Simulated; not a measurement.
# Mo4N2, PBE +U with spin-orbit coupling: a self-consistent calculation at fixed positions

Program: an electronic-structure code (development build), plane waves with its own PAW datasets. The cell is strained, with displaced atoms. It was generated, and needn't be a real material.

## Input

Lengths are in Å, energies in eV and positions fractional. Keys for the starting density, mixing and convergence are left out.

```yaml
crystal:
  lattice:
    - [-0.057059, 4.041032, 0.088181]
    - [4.253303, -0.057059, 0.043456]
    - [2.056735, 1.908004, -3.855437]
  atoms:
    - { symbol: Mo, position: [0.255636, 0.254053, 0.476445], spin: 2, spin_axis: [0.43135, 0.40016, -0.80859] }
    - { symbol: Mo, position: [0.002275, 0.513667, 0.965362], spin: 2, spin_axis: [0.43135, 0.40016, -0.80859] }
    - { symbol: Mo, position: [0.506119, 0.988568, 0.034016], spin: 2, spin_axis: [0.43135, 0.40016, -0.80859] }
    - { symbol: Mo, position: [0.744996, 0.75549, 0.497883], spin: 2, spin_axis: [0.43135, 0.40016, -0.80859] }
    - { symbol: "N", position: [0.997209, 0.997515, 0.986931] }
    - { symbol: "N", position: [0.745402, 0.25892, 0.4963] }
kpoints:
  mp_grid: { grid: [5, 5, 5], shift: [0.0, 0.0, 0.5] }
magnetization:
  noncollinear: true
  spin_orbit: true
scf:
  occupations: { method: fermi_dirac, width: 0.0561 }
hamiltonian:
  pseudopotentials: { kind: paw_fr }
  xc: pbe
  hubbard:
    projectors: all-electron-ortho-atomic
    sites: [{ species: Mo, l: d, u_eff: 3.28 }]
basis:
  ecutwfc: 420
```

## Result

- Free energy: -20581.3678 eV per cell, -3430.2280 eV per atom (its zero depends on the PAW datasets)
- Energy extrapolated to zero smearing: -20581.3520 eV per cell
- Valence electrons: 66
- k-points at the start of the run: 125
- Spin: spinor wavefunctions
- Total spin moment of the cell: about (0.1, 0.1, -0.1) μB

Electrons near each atom are the smooth valence density's integral over a sphere (radii in Å: Mo 1.40, N 1.02). The spheres may overlap, only waves up to 11 Å⁻¹ are summed, and the values aren't ionic charges. The spin moments are the program's own, under a smooth weight round each atom that overlaps its neighbours', so an atom can show some of a neighbour's spin and they needn't add up to the total.

| Atom | Electrons | Spin moment (x, y, z), μB |
|---|---|---|
| Mo 1 | 13.39 | 0.15, 0.14, -0.27 |
| Mo 2 | 13.18 | -0.19, -0.18, 0.34 |
| Mo 3 | 13.39 | -0.15, -0.14, 0.26 |
| Mo 4 | 13.28 | 0.23, 0.22, -0.42 |
| N 5 | 5.39 | 0.01, 0.01, -0.02 |
| N 6 | 5.29 | 0.01, 0.01, -0.02 |

Eigenvalues of the Hubbard occupation matrices (spin and orbital together):

- Mo 1 4d: 0.37 0.38 0.40 0.48 0.51 0.53 0.54 0.58 0.61 0.71
- Mo 2 4d: 0.34 0.35 0.36 0.47 0.54 0.56 0.58 0.60 0.67 0.71
- Mo 3 4d: 0.35 0.37 0.43 0.47 0.50 0.53 0.55 0.59 0.62 0.71
- Mo 4 4d: 0.30 0.35 0.38 0.45 0.49 0.57 0.57 0.60 0.70 0.72

Long-wave Fourier components of the smooth valence density, as its integral over the cell times exp(-iG·r), in electrons:

| h k l | d, Å | Re | Im |
|---|---|---|---|
| 0 0 1 | 3.918 | -0.35 | -1.32 |
| 0 1 0 | 3.771 | 3.65 | -2.20 |
| 0 1 1 | 3.703 | 2.47 | 1.46 |
| 1 0 0 | 3.654 | 2.96 | 4.00 |
| 1 0 1 | 3.527 | 3.29 | 0.81 |
| 1 -1 0 | 2.970 | 0.06 | 0.47 |
| 1 1 1 | 2.887 | 0.12 | 1.61 |
| 1 -1 -1 | 2.386 | -17.7 | 0.82 |
| 1 1 0 | 2.377 | -17.7 | 0.79 |
| 1 -1 1 | 2.348 | -16.8 | -0.51 |
| 1 1 2 | 2.275 | -15.6 | -0.51 |
| 0 1 -1 | 2.247 | 3.25 | 5.27 |
| 1 0 -1 | 2.238 | 3.40 | -4.76 |
| 0 1 2 | 2.204 | 3.65 | -5.29 |

This state isn't known to be the ground state.
